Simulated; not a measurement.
# Pr2Se2Te4, PBE: a self-consistent calculation at fixed positions

Program: an electronic-structure code (development build), plane waves with its own PAW datasets. The cell is strained, with displaced atoms. It was generated, and needn't be a real material.

## Input

Lengths are in Å, energies in eV and positions fractional. Keys for the starting density, mixing and convergence are left out.

```yaml
crystal:
  lattice:
    - [4.239175, -0.065834, -0.02341]
    - [2.312936, -12.639784, -0.311395]
    - [0.023465, -0.102283, -4.313299]
  atoms:
    - { symbol: Pr, position: [0.155715, 0.624954, 0.773503] }
    - { symbol: Pr, position: [0.84681, 0.342411, 0.263865] }
    - { symbol: Se, position: [0.395513, 0.406935, 0.747938] }
    - { symbol: Se, position: [0.664881, 0.571259, 0.184307] }
    - { symbol: Te, position: [0.878454, 0.179621, 0.756051] }
    - { symbol: Te, position: [0.947549, 0.843619, 0.139351] }
    - { symbol: Te, position: [0.589625, 0.847394, 0.774981] }
    - { symbol: Te, position: [0.470967, 0.145221, 0.271667] }
kpoints:
  mp_grid: { grid: [4, 2, 4], shift: [0.5, 0.5, 0.5] }
magnetization:
  spin_polarized: false
scf:
  occupations: { method: fermi_dirac }
  lower_state_search: "off"
hamiltonian:
  pseudopotentials: { kind: paw }
  xc: pbe
basis:
  ecutwfc: 420
```

## Result

- Free energy: -52730.4026 eV per cell, -6591.3003 eV per atom (its zero depends on the PAW datasets)
- Energy extrapolated to zero smearing: -52729.9341 eV per cell
- Valence electrons: 122
- k-points at the start of the run: 16
- Spin: not polarised

Electrons near each atom are the smooth valence density's integral over a sphere (radii in Å: Pr 1.40, Se 1.40, Te 1.40). The spheres may overlap, only waves up to 11 Å⁻¹ are summed, and the values aren't ionic charges.

| Atom | Electrons |
|---|---|
| Pr 1 | 10.43 |
| Pr 2 | 10.50 |
| Se 3 | 15.14 |
| Se 4 | 15.15 |
| Te 5 | 14.21 |
| Te 6 | 14.53 |
| Te 7 | 14.52 |
| Te 8 | 14.10 |

Long-wave Fourier components of the smooth valence density, as its integral over the cell times exp(-iG·r), in electrons:

| h k l | d, Å | Re | Im |
|---|---|---|---|
| 0 1 0 | 12.592 | -9.02 | -4.14 |
| 0 2 0 | 6.296 | -11.7 | 2.88 |
| 0 0 1 | 4.309 | 14.1 | 3.77 |
| 1 1 0 | 4.200 | 4.28 | 10.3 |
| 0 3 0 | 4.197 | -32.2 | 7.86 |
| 1 0 0 | 4.158 | -9.64 | 19.3 |
| 0 1 1 | 4.138 | -1.16 | 10.7 |
| 0 1 -1 | 4.020 | -0.16 | 14.0 |
| 1 2 0 | 3.830 | -14.2 | -5.74 |
| 1 -1 0 | 3.737 | 8.03 | 0.63 |
| 0 2 1 | 3.637 | -10.9 | -0.43 |
| 0 2 -1 | 3.480 | 11.1 | 7.27 |
| 1 3 0 | 3.292 | -9.88 | -5.17 |
| 1 -2 0 | 3.195 | -11.4 | -6.20 |

This state isn't known to be the ground state.
